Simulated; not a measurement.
# Mo2PS8, PBE: a self-consistent calculation at fixed positions

Program: an electronic-structure code (development build), plane waves with its own PAW datasets. The cell is a crystal's, with a point defect. It was generated, and needn't be a real material.

## Input

Lengths are in Å, energies in eV and positions fractional. Keys for the starting density, mixing and convergence are left out.

```yaml
crystal:
  lattice:
    - [-3.987697, 4.057462, 3.591316]
    - [3.926687, -4.034061, 3.494784]
    - [3.967252, 4.013616, -3.564554]
  atoms:
    - { symbol: Mo, position: [0.873131, 0.126552, 0.753966] }
    - { symbol: Mo, position: [0.178142, 0.910617, 0.291839] }
    - { symbol: P, position: [0.388796, 0.638841, 0.724831] }
    - { symbol: S, position: [0.645256, 0.22299, 0.430768] }
    - { symbol: S, position: [0.208993, 0.273854, 0.572127] }
    - { symbol: S, position: [0.272396, 0.175425, 0.00626] }
    - { symbol: S, position: [0.181673, 0.6158, 0.91875] }
    - { symbol: S, position: [0.357042, 0.790341, 0.575471] }
    - { symbol: S, position: [0.779901, 0.361987, 0.073202] }
    - { symbol: S, position: [0.705948, 0.773328, 0.917522] }
    - { symbol: S, position: [0.76727, 0.694903, 0.426504] }
kpoints:
  mp_grid: { grid: [4, 4, 3], shift: [0.0, 0.0, 0.5] }
magnetization:
  spin_polarized: false
scf:
  occupations: { method: fermi_dirac }
  lower_state_search: "off"
hamiltonian:
  pseudopotentials: { kind: paw }
  xc: pbe
basis:
  ecutwfc: 420
```

## Result

- Free energy: -17877.1094 eV per cell, -1625.1918 eV per atom (its zero depends on the PAW datasets)
- Energy extrapolated to zero smearing: -17876.9812 eV per cell
- Valence electrons: 81
- k-points at the start of the run: 26
- Spin: not polarised

Electrons near each atom are the smooth valence density's integral over a sphere (radii in Å: Mo 1.40, P 1.39, S 1.32). The spheres may overlap, only waves up to 11 Å⁻¹ are summed, and the values aren't ionic charges.

| Atom | Electrons |
|---|---|
| Mo 1 | 12.21 |
| Mo 2 | 12.25 |
| P 3 | 7.16 |
| S 4 | 5.06 |
| S 5 | 5.65 |
| S 6 | 5.03 |
| S 7 | 5.37 |
| S 8 | 6.05 |
| S 9 | 5.02 |
| S 10 | 5.74 |
| S 11 | 5.00 |

Long-wave Fourier components of the smooth valence density, as its integral over the cell times exp(-iG·r), in electrons:

| h k l | d, Å | Re | Im |
|---|---|---|---|
| 1 -1 0 | 5.657 | -1.64 | 2.01 |
| 0 0 1 | 5.629 | -2.99 | 6.45 |
| 1 0 0 | 5.342 | 6.87 | -3.88 |
| 1 0 -1 | 5.319 | 10.3 | 1.99 |
| 0 1 -1 | 5.307 | -10.2 | 0.56 |
| 0 1 0 | 5.227 | 11.0 | 0.29 |
| 1 -1 1 | 4.035 | -26.4 | 3.64 |
| 1 -1 -1 | 3.946 | 26.6 | -0.39 |
| 1 1 -1 | 3.543 | 1.28 | -0.53 |
| 2 -1 0 | 3.228 | -6.87 | 1.83 |
| 0 1 -2 | 3.202 | -3.89 | -4.68 |
| 2 -1 -1 | 3.200 | 0.68 | -1.02 |
| 1 0 1 | 3.197 | -4.04 | 2.82 |
| 1 -2 1 | 3.192 | -2.96 | 2.14 |

This state isn't known to be the ground state.
